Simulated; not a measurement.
# O4, PBE: a self-consistent calculation at fixed positions

Program: an electronic-structure code (development build), plane waves with its own PAW datasets. The cell is a known structure type with other elements put in, then strained and with its atoms displaced. It was generated, and needn't be a real material.

## Input

Lengths are in Å, energies in eV and positions fractional. Keys for the starting density, mixing and convergence are left out.

```yaml
crystal:
  lattice:
    - [1.521054, 1.029471, -0.00055]
    - [1.539742, -1.056861, 0.025007]
    - [-0.03841, 0.058827, -4.912054]
  atoms:
    - { symbol: O, position: [0.200071, 0.807757, 0.874956] }
    - { symbol: O, position: [0.294773, 0.674466, 0.376851] }
    - { symbol: O, position: [0.797864, 0.211197, 0.127396] }
    - { symbol: O, position: [0.709696, 0.295509, 0.631069] }
kpoints:
  mp_grid: { grid: [10, 10, 4], shift: [0.0, 0.0, 0.5] }
magnetization:
  spin_polarized: false
scf:
  occupations: { method: fermi_dirac }
  lower_state_search: "off"
hamiltonian:
  pseudopotentials: { kind: paw }
  xc: pbe
basis:
  ecutwfc: 420
```

## Result

- Free energy: -2237.8515 eV per cell, -559.4629 eV per atom (its zero depends on the PAW datasets)
- Energy extrapolated to zero smearing: -2237.8238 eV per cell
- Valence electrons: 24
- k-points at the start of the run: 200
- Spin: not polarised

Electrons near each atom are the smooth valence density's integral over a sphere (radii in Å: O 0.95). The spheres may overlap, only waves up to 11 Å⁻¹ are summed, and the values aren't ionic charges.

| Atom | Electrons |
|---|---|
| O 1 | 6.04 |
| O 2 | 5.99 |
| O 3 | 6.02 |
| O 4 | 6.01 |

Long-wave Fourier components of the smooth valence density, as its integral over the cell times exp(-iG·r), in electrons:

| h k l | d, Å | Re | Im |
|---|---|---|---|
| 0 0 1 | 4.910 | 0.05 | 0.12 |
| 0 0 2 | 2.455 | -0.30 | 0.01 |
| 0 1 0 | 1.738 | -0.34 | -0.25 |
| 1 0 0 | 1.710 | 0.20 | 0.02 |
| 0 1 -1 | 1.653 | 2.07 | -0.41 |
| 0 0 3 | 1.637 | 0.04 | -0.16 |
| 0 1 1 | 1.623 | 1.86 | 0.41 |
| 1 0 1 | 1.620 | 1.57 | 0.06 |
| 1 0 -1 | 1.609 | 1.65 | 0.02 |
| 1 1 0 | 1.530 | 7.36 | 0.10 |
| 1 1 -1 | 1.467 | -0.22 | -0.38 |
| 1 1 1 | 1.454 | 0.30 | -0.27 |
| 0 1 -2 | 1.438 | 6.42 | 0.32 |
| 1 0 2 | 1.410 | 6.31 | -0.23 |

This state isn't known to be the ground state.
